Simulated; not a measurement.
# S12Pd2Ta4Al4Zn2Te8, r2SCAN: a self-consistent calculation at fixed positions

Program: an electronic-structure code (development build), plane waves with its own PAW datasets. The cell is a stack of two films. It was generated, and needn't be a real material.

## Input

Lengths are in Å, energies in eV and positions fractional. Keys for the starting density, mixing and convergence are left out.

```yaml
crystal:
  lattice:
    - [7.457643, 0.119837, 0.298743]
    - [-0.982373, 8.906458, 0.292672]
    - [0.4806, 0.469489, 12.113817]
  atoms:
    - { symbol: S, position: [0.163113, 0.339916, 0.041197] }
    - { symbol: S, position: [0.425201, 0.314697, 0.266681] }
    - { symbol: S, position: [0.847078, 0.873203, 0.129482] }
    - { symbol: S, position: [0.145226, 0.857013, 0.325366] }
    - { symbol: Pd, position: [0.035075, 0.104798, 0.082504] }
    - { symbol: Pd, position: [0.331036, 0.081786, 0.28802] }
    - { symbol: S, position: [0.477776, 0.96463, 0.16852] }
    - { symbol: S, position: [0.71909, 0.98102, 0.38521] }
    - { symbol: S, position: [0.866159, 0.202046, 0.199317] }
    - { symbol: S, position: [0.123703, 0.228231, 0.41314] }
    - { symbol: Ta, position: [0.176142, 0.80235, 0.140809] }
    - { symbol: Ta, position: [0.444026, 0.776533, 0.338334] }
    - { symbol: Ta, position: [0.888308, 0.402256, 0.025604] }
    - { symbol: Ta, position: [0.179157, 0.420103, 0.231046] }
    - { symbol: S, position: [0.959316, 0.555419, 0.211282] }
    - { symbol: S, position: [0.200231, 0.523496, 0.418145] }
    - { symbol: S, position: [0.36748, 0.643803, 0.164977] }
    - { symbol: S, position: [0.630791, 0.617342, 0.375952] }
    - { symbol: Al, position: [0.39466, 0.006077, 0.619297] }
    - { symbol: Al, position: [0.697391, 0.523418, 0.900466] }
    - { symbol: Zn, position: [0.368747, 0.515583, 0.615112] }
    - { symbol: Zn, position: [0.686772, 0.02269, 0.88545] }
    - { symbol: Al, position: [0.876335, 0.262189, 0.629888] }
    - { symbol: Al, position: [0.216128, 0.775329, 0.894275] }
    - { symbol: Te, position: [0.04998, 0.025771, 0.547876] }
    - { symbol: Te, position: [0.352513, 0.534646, 0.812854] }
    - { symbol: Te, position: [0.536284, 0.259693, 0.559063] }
    - { symbol: Te, position: [0.893954, 0.771967, 0.817123] }
    - { symbol: Te, position: [0.043033, 0.505009, 0.546011] }
    - { symbol: Te, position: [0.404708, 0.9989, 0.815977] }
    - { symbol: Te, position: [0.553014, 0.778866, 0.560207] }
    - { symbol: Te, position: [0.892456, 0.248969, 0.818467] }
kpoints:
  mp_grid: { grid: [3, 2, 2], shift: [0.5, 0.5, 0.0] }
magnetization:
  spin_polarized: false
scf:
  occupations: { method: fermi_dirac, width: 0.0915 }
  lower_state_search: "off"
hamiltonian:
  pseudopotentials: { kind: paw }
  xc: r2scan
basis:
  ecutwfc: 500
```

## Result

- Free energy: -129385.6450 eV per cell, -4043.3014 eV per atom (its zero depends on the PAW datasets)
- Energy extrapolated to zero smearing: -129385.5066 eV per cell
- Valence electrons: 324
- k-points at the start of the run: 6
- Spin: not polarised

Electrons near each atom are the smooth valence density's integral over a sphere (radii in Å: S 1.32, Pd 1.40, Ta 1.40, Al 1.40, Zn 1.40, Te 1.40). The spheres may overlap, only waves up to 11 Å⁻¹ are summed, and the values aren't ionic charges.

| Atom | Electrons |
|---|---|
| S 1 | 5.76 |
| S 2 | 5.70 |
| S 3 | 5.21 |
| S 4 | 5.61 |
| Pd 5 | 17.63 |
| Pd 6 | 17.78 |
| S 7 | 5.54 |
| S 8 | 5.06 |
| S 9 | 5.41 |
| S 10 | 5.44 |
| Ta 11 | 11.36 |
| Ta 12 | 11.37 |
| Ta 13 | 11.21 |
| Ta 14 | 11.65 |
| S 15 | 5.60 |
| S 16 | 6.30 |
| S 17 | 5.80 |
| S 18 | 5.51 |
| Al 19 | 2.34 |
| Al 20 | 2.05 |
| Zn 21 | 11.34 |
| Zn 22 | 11.26 |
| Al 23 | 2.28 |
| Al 24 | 2.12 |
| Te 25 | 14.14 |
| Te 26 | 14.21 |
| Te 27 | 14.21 |
| Te 28 | 14.15 |
| Te 29 | 14.92 |
| Te 30 | 14.47 |
| Te 31 | 14.17 |
| Te 32 | 14.37 |

Long-wave Fourier components of the smooth valence density, as its integral over the cell times exp(-iG·r), in electrons:

| h k l | d, Å | Re | Im |
|---|---|---|---|
| 0 0 1 | 12.060 | -9.81 | -11.9 |
| 0 1 0 | 8.902 | 15.6 | -7.21 |
| 0 1 1 | 7.432 | 12.9 | -19.3 |
| 1 0 0 | 7.405 | 10.5 | -40.6 |
| 0 1 -1 | 6.920 | 14.9 | 1.19 |
| 1 0 1 | 6.570 | 0.22 | 5.49 |
| 1 0 -1 | 6.079 | 71.1 | 26.4 |
| 0 0 2 | 6.030 | -14.9 | -4.36 |
| 1 -1 0 | 5.989 | -11.4 | 40.3 |
| 1 1 0 | 5.437 | -4.34 | -11.4 |
| 1 -1 1 | 5.407 | -22.0 | -0.04 |
| 1 -1 -1 | 5.322 | -2.73 | 2.57 |
| 0 1 2 | 5.175 | -18.4 | 3.00 |
| 1 1 1 | 5.173 | -14.1 | 5.51 |

This state isn't known to be the ground state.
